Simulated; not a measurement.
# Ag2Al2O4, r2SCAN with spin-orbit coupling: a self-consistent calculation at fixed positions

Program: an electronic-structure code (development build), plane waves with its own PAW datasets. The cell matches entry 1509222 of the Crystallography Open Database, at 1.006 times its volume per atom.

## Input

Lengths are in Å, energies in eV and positions fractional. Keys for the starting density, mixing and convergence are left out.

```yaml
crystal:
  lattice:
    - [2.869015, 0.0, 0.0]
    - [-1.434508, 2.484643, 0.0]
    - [0.0, 0.0, 11.272764]
  atoms:
    - { symbol: Ag, position: [0.3333, 0.6667, 0.25] }
    - { symbol: Ag, position: [0.6666, 0.3333, 0.75] }
    - { symbol: Al, position: [0.0, 0.0, 0.0] }
    - { symbol: Al, position: [0.0, 0.0, 0.5] }
    - { symbol: O, position: [0.3333, 0.6667, 0.0765] }
    - { symbol: O, position: [0.6666, 0.3333, 0.5765] }
    - { symbol: O, position: [0.3333, 0.6667, 0.4235] }
    - { symbol: O, position: [0.6667, 0.3334, 0.9235] }
kpoints:
  mp_grid: { grid: [7, 7, 2], shift: [0.0, 0.0, 0.0] }
magnetization:
  noncollinear: true
  spin_orbit: true
scf:
  occupations: { method: fermi_dirac, width: 0.0769 }
hamiltonian:
  pseudopotentials: { kind: paw_fr }
  xc: r2scan
basis:
  ecutwfc: 500
```

## Result

- Free energy: -18553.1797 eV per cell, -2319.1475 eV per atom (its zero depends on the PAW datasets)
- Energy extrapolated to zero smearing: -18553.1797 eV per cell
- Valence electrons: 68
- k-points at the start of the run: 50
- Spin: spinor wavefunctions, with every site's spin moment under 0.01 μB

Electrons near each atom are the smooth valence density's integral over a sphere (radii in Å: Ag 1.40, Al 1.40, O 0.95). The spheres may overlap, only waves up to 11 Å⁻¹ are summed, and the values aren't ionic charges.

| Atom | Electrons |
|---|---|
| Ag 1 | 18.55 |
| Ag 2 | 18.55 |
| Al 3 | 4.36 |
| Al 4 | 4.36 |
| O 5 | 5.98 |
| O 6 | 5.98 |
| O 7 | 5.98 |
| O 8 | 5.98 |

Long-wave Fourier components of the smooth valence density, as the integral over the cell of the density times exp(-iG·r), in electrons:

| h k l | d, Å | Re | Im |
|---|---|---|---|
| 0 0 2 | 5.636 | -17.0 | 0.00 |
| 0 0 4 | 2.818 | 19.2 | 0.00 |
| 0 1 0 | 2.485 | -18.4 | 0.00 |
| 1 -1 0 | 2.485 | -18.4 | -0.01 |
| 1 0 0 | 2.485 | -18.4 | 0.00 |
| 0 1 1 | 2.426 | 24.3 | 0.00 |
| 0 1 -1 | 2.426 | -24.3 | 0.00 |
| 1 -1 1 | 2.426 | 24.3 | 0.01 |
| 1 -1 -1 | 2.426 | -24.3 | -0.01 |
| 1 0 1 | 2.426 | -24.3 | -0.01 |
| 1 0 -1 | 2.426 | 24.3 | 0.01 |
| 0 1 2 | 2.273 | 5.70 | 0.00 |
| 0 1 -2 | 2.273 | 5.70 | 0.00 |
| 1 -1 2 | 2.273 | 5.70 | 0.00 |

This state isn't known to be the ground state.
